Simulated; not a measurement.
# Eu2As2Ag2, PBE: a self-consistent calculation at fixed positions

Program: an electronic-structure code (development build), plane waves with its own PAW datasets. The cell matches entry 7209306 of the Crystallography Open Database, at 0.989 times its volume per atom.

## Input

Lengths are in Å, energies in eV and positions fractional. Keys for the starting density, mixing and convergence are left out.

```yaml
crystal:
  lattice:
    - [2.250006, 3.897125, 0.0]
    - [-2.250006, 3.897125, 0.0]
    - [0.0, 0.0, 8.0783]
  atoms:
    - { symbol: Eu, position: [0.0, 0.0, 0.0] }
    - { symbol: Eu, position: [0.0, 0.0, 0.5] }
    - { symbol: As, position: [0.3333, 0.3334, 0.25] }
    - { symbol: As, position: [0.6666, 0.6667, 0.75] }
    - { symbol: Ag, position: [0.3333, 0.3334, 0.75] }
    - { symbol: Ag, position: [0.6666, 0.6667, 0.25] }
kpoints:
  mp_grid: { grid: [5, 5, 3], shift: [0.0, 0.0, 0.0] }
magnetization:
  spin_polarized: false
scf:
  occupations: { method: fermi_dirac }
  lower_state_search: "off"
hamiltonian:
  pseudopotentials: { kind: paw }
  xc: pbe
basis:
  ecutwfc: 420
```

## Result

- Free energy: -42417.5141 eV per cell, -7069.5857 eV per atom (its zero depends on the PAW datasets)
- Energy extrapolated to zero smearing: -42416.6103 eV per cell
- Valence electrons: 102
- k-points at the start of the run: 18
- Spin: not polarised

Electrons near each atom are the smooth valence density's integral over a sphere (radii in Å: Eu 1.40, As 1.40, Ag 1.40). The spheres may overlap, only waves up to 11 Å⁻¹ are summed, and the values aren't ionic charges.

| Atom | Electrons |
|---|---|
| Eu 1 | 14.71 |
| Eu 2 | 14.71 |
| As 3 | 14.12 |
| As 4 | 14.12 |
| Ag 5 | 18.20 |
| Ag 6 | 18.20 |

Long-wave Fourier components of the smooth valence density, as its integral over the cell times exp(-iG·r), in electrons:

| h k l | d, Å | Re | Im |
|---|---|---|---|
| 0 0 2 | 4.039 | -29.7 | 0.00 |
| 1 1 0 | 3.897 | -3.01 | 0.00 |
| 0 1 0 | 3.897 | -3.02 | 0.01 |
| 1 0 0 | 3.897 | -3.02 | -0.01 |
| 1 1 1 | 3.510 | -4.97 | 0.00 |
| 1 1 -1 | 3.510 | 4.97 | 0.00 |
| 0 1 1 | 3.510 | 4.96 | 0.00 |
| 0 1 -1 | 3.510 | -4.96 | 0.00 |
| 1 0 1 | 3.510 | 4.96 | 0.00 |
| 1 0 -1 | 3.510 | -4.96 | 0.00 |
| 1 1 2 | 2.804 | 39.6 | 0.00 |
| 1 1 -2 | 2.804 | 39.6 | 0.00 |
| 0 1 2 | 2.804 | 39.6 | -0.01 |
| 0 1 -2 | 2.804 | 39.6 | -0.01 |

This state isn't known to be the ground state.
